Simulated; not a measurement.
# Si2Ho2, PBE: a self-consistent calculation at fixed positions

Program: an electronic-structure code (development build), plane waves with its own PAW datasets. The cell is a known structure type with other elements put in, then strained and with its atoms displaced. It was generated, and needn't be a real material.

## Input

Lengths are in Å, energies in eV and positions fractional. Keys for the starting density, mixing and convergence are left out.

```yaml
crystal:
  lattice:
    - [4.103884, 0.055181, -0.035658]
    - [1.98385, -5.218878, 0.099654]
    - [0.032122, 0.085766, -3.740302]
  atoms:
    - { symbol: Si, position: [0.429789, 0.163394, 0.648902] }
    - { symbol: Si, position: [0.552046, 0.820824, 0.180133] }
    - { symbol: Ho, position: [0.190758, 0.690098, 0.829455] }
    - { symbol: Ho, position: [0.878243, 0.225588, 0.270732] }
kpoints:
  mp_grid: { grid: [5, 4, 5], shift: [0.0, 0.0, 0.5] }
magnetization:
  spin_polarized: false
scf:
  occupations: { method: fermi_dirac }
  lower_state_search: "off"
hamiltonian:
  pseudopotentials: { kind: paw }
  xc: pbe
basis:
  ecutwfc: 420
```

## Result

- Free energy: -23905.7056 eV per cell, -5976.4264 eV per atom (its zero depends on the PAW datasets)
- Energy extrapolated to zero smearing: -23905.0922 eV per cell
- Valence electrons: 50
- k-points at the start of the run: 51
- Spin: not polarised

Electrons near each atom are the smooth valence density's integral over a sphere (radii in Å: Si 1.40, Ho 1.40). The spheres may overlap, only waves up to 11 Å⁻¹ are summed, and the values aren't ionic charges.

| Atom | Electrons |
|---|---|
| Si 1 | 3.61 |
| Si 2 | 3.71 |
| Ho 3 | 19.26 |
| Ho 4 | 19.21 |

Long-wave Fourier components of the smooth valence density, as its integral over the cell times exp(-iG·r), in electrons:

| h k l | d, Å | Re | Im |
|---|---|---|---|
| 0 1 0 | 5.241 | -1.20 | -0.91 |
| 1 0 0 | 3.854 | 13.5 | -4.00 |
| 1 1 0 | 3.787 | 21.1 | 0.82 |
| 0 0 1 | 3.737 | 5.10 | -1.97 |
| 0 1 -1 | 3.110 | 20.2 | 15.8 |
| 0 1 1 | 2.980 | -25.3 | 2.46 |
| 1 0 1 | 2.727 | 20.6 | -11.3 |
| 1 -1 0 | 2.695 | -19.9 | 10.3 |
| 1 1 -1 | 2.662 | 18.9 | 6.26 |
| 1 1 1 | 2.659 | -12.4 | 2.59 |
| 1 0 -1 | 2.641 | -17.9 | -1.58 |
| 1 2 0 | 2.627 | -16.6 | -5.43 |
| 0 2 0 | 2.620 | -21.6 | -12.2 |
| 1 -1 1 | 2.234 | 4.61 | -4.10 |

This state isn't known to be the ground state.
